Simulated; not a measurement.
# Co2P2S2, a composed functional: a self-consistent calculation at fixed positions

Program: an electronic-structure code (development build), plane waves with its own PAW datasets. The cell is a known structure type with other elements put in, at an estimated volume. It was generated, and needn't be a real material.

## Input

Lengths are in Å, energies in eV and positions fractional. Keys for the starting density, mixing and convergence are left out.

```yaml
crystal:
  lattice:
    - [4.55092958, 0.0, 0.0]
    - [0.0, 5.46970819, 0.0]
    - [-0.01162826, 0.0, 3.33042891]
  atoms:
    - { symbol: Co, position: [0.24824, 0.0, 0.2448], spin: 3.0 }
    - { symbol: Co, position: [0.75176, 0.5, 0.7552], spin: 3.0 }
    - { symbol: P, position: [0.04766, 0.37149, 0.25547] }
    - { symbol: P, position: [0.95234, 0.87149, 0.74453] }
    - { symbol: S, position: [0.44104, 0.62236, 0.24239] }
    - { symbol: S, position: [0.55896, 0.12236, 0.75761] }
kpoints:
  mp_grid: { grid: [2, 2, 3], shift: [0, 0, 0] }
magnetization:
  spin_polarized: true
scf:
  occupations: { method: fermi_dirac }
hamiltonian:
  pseudopotentials: { kind: paw }
  xc: { preset: r2scan0, exx: 0.208 }
basis:
  ecutwfc: 500
```

## Result

The hybrid ran on the mesh above. Its free energy and density were then corrected to a 4×4×5 mesh, by adding the change that an r2SCAN run showed between the two meshes.

- Free energy: -13590.6839 eV per cell, -2265.1140 eV per atom (its zero depends on the PAW datasets)
- Valence electrons: 56
- k-points at the start of the run: 8
- Spin: collinear, with every site's spin moment under 0.01 μB

Electrons near each atom are the smooth valence density's integral over a sphere (radii in Å: Co 1.39, P 1.39, S 1.32). The spheres may overlap, only waves up to 11 Å⁻¹ are summed, and the values aren't ionic charges.

| Atom | Electrons |
|---|---|
| Co 1 | 17.45 |
| Co 2 | 17.45 |
| P 3 | 4.81 |
| P 4 | 4.81 |
| S 5 | 5.58 |
| S 6 | 5.58 |

Long-wave Fourier components of the smooth valence density, as the integral over the cell of the density times exp(-iG·r), in electrons:

| h k l | d, Å | Re | Im |
|---|---|---|---|
| 1 0 0 | 4.551 | -1.28 | 0.00 |
| 1 1 0 | 3.498 | 0.63 | -24.5 |
| 1 -1 0 | 3.498 | -0.63 | -24.5 |
| 0 0 1 | 3.330 | 1.02 | 0.00 |
| 0 1 1 | 2.845 | 1.04 | -19.1 |
| 0 1 -1 | 2.845 | -1.04 | 19.1 |
| 0 2 0 | 2.735 | 24.1 | -1.64 |
| 1 0 -1 | 2.692 | 25.8 | 0.00 |
| 1 0 1 | 2.683 | -26.3 | 0.00 |
| 1 1 -1 | 2.415 | 3.34 | 0.58 |
| 1 -1 -1 | 2.415 | -3.34 | 0.58 |
| 1 1 1 | 2.409 | -3.20 | -1.98 |
| 1 -1 1 | 2.409 | 3.20 | -1.98 |
| 1 2 0 | 2.344 | 0.16 | 4.38 |

This state isn't known to be the ground state. A hybrid can settle in a wrong state on a partly filled d or f shell, so these values are doubtful.
